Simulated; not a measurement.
# Li4Cl3K, LDA: a self-consistent calculation at fixed positions

Program: an electronic-structure code (development build), plane waves with its own PAW datasets. The cell is a crystal's, with a point defect. It was generated, and needn't be a real material.

## Input

Lengths are in Å, energies in eV and positions fractional. Keys for the starting density, mixing and convergence are left out.

```yaml
crystal:
  lattice:
    - [3.770586, -0.006565, -0.000102]
    - [-0.011257, 6.484738, -0.015942]
    - [-0.056631, -0.01555, 6.338195]
  atoms:
    - { symbol: Li, position: [0.128408, 0.502423, 0.453412] }
    - { symbol: Li, position: [0.63399, 0.002761, 0.453876] }
    - { symbol: Li, position: [0.121152, 0.49775, 0.955965] }
    - { symbol: Li, position: [0.639589, 0.000518, 0.952286] }
    - { symbol: Cl, position: [0.129775, 0.169944, 0.716711] }
    - { symbol: Cl, position: [0.638827, 0.664821, 0.70773] }
    - { symbol: Cl, position: [0.139353, 0.836412, 0.208897] }
    - { symbol: K, position: [0.618293, 0.331323, 0.207974] }
kpoints:
  mp_grid: { grid: [5, 3, 3], shift: [0.5, 0.5, 0.5] }
magnetization:
  spin_polarized: false
scf:
  occupations: { method: cold, width: 0.0165 }
  lower_state_search: "off"
hamiltonian:
  pseudopotentials: { kind: paw }
  xc: lda
basis:
  ecutwfc: 420
```

## Result

- Free energy: -5442.2821 eV per cell, -680.2853 eV per atom (its zero depends on the PAW datasets)
- Energy extrapolated to zero smearing: -5442.2821 eV per cell
- Valence electrons: 42
- k-points at the start of the run: 23
- Spin: not polarised

Electrons near each atom are the smooth valence density's integral over a sphere (radii in Å: Li 1.40, Cl 1.28, K 1.40). The spheres may overlap, only waves up to 11 Å⁻¹ are summed, and the values aren't ionic charges.

| Atom | Electrons |
|---|---|
| Li 1 | 2.60 |
| Li 2 | 2.53 |
| Li 3 | 2.61 |
| Li 4 | 2.55 |
| Cl 5 | 6.17 |
| Cl 6 | 6.18 |
| Cl 7 | 6.17 |
| K 8 | 7.99 |

Long-wave Fourier components of the smooth valence density, as its integral over the cell times exp(-iG·r), in electrons:

| h k l | d, Å | Re | Im |
|---|---|---|---|
| 0 1 0 | 6.485 | -0.83 | -1.69 |
| 0 0 1 | 6.338 | 0.71 | -1.52 |
| 0 1 -1 | 4.544 | 1.17 | -1.17 |
| 0 1 1 | 4.521 | -1.19 | -0.12 |
| 1 0 0 | 3.770 | -0.97 | 0.86 |
| 1 -1 0 | 3.264 | 0.02 | -1.74 |
| 1 1 0 | 3.255 | 1.29 | 0.34 |
| 1 0 -1 | 3.253 | -0.49 | -1.44 |
| 0 2 0 | 3.242 | -1.06 | 1.25 |
| 1 0 1 | 3.228 | 0.21 | 1.56 |
| 0 0 2 | 3.169 | -8.40 | -3.91 |
| 1 -1 -1 | 2.908 | 6.78 | -10.8 |
| 1 1 -1 | 2.907 | -5.68 | 11.6 |
| 1 -1 1 | 2.896 | -10.9 | 6.20 |

This state isn't known to be the ground state.
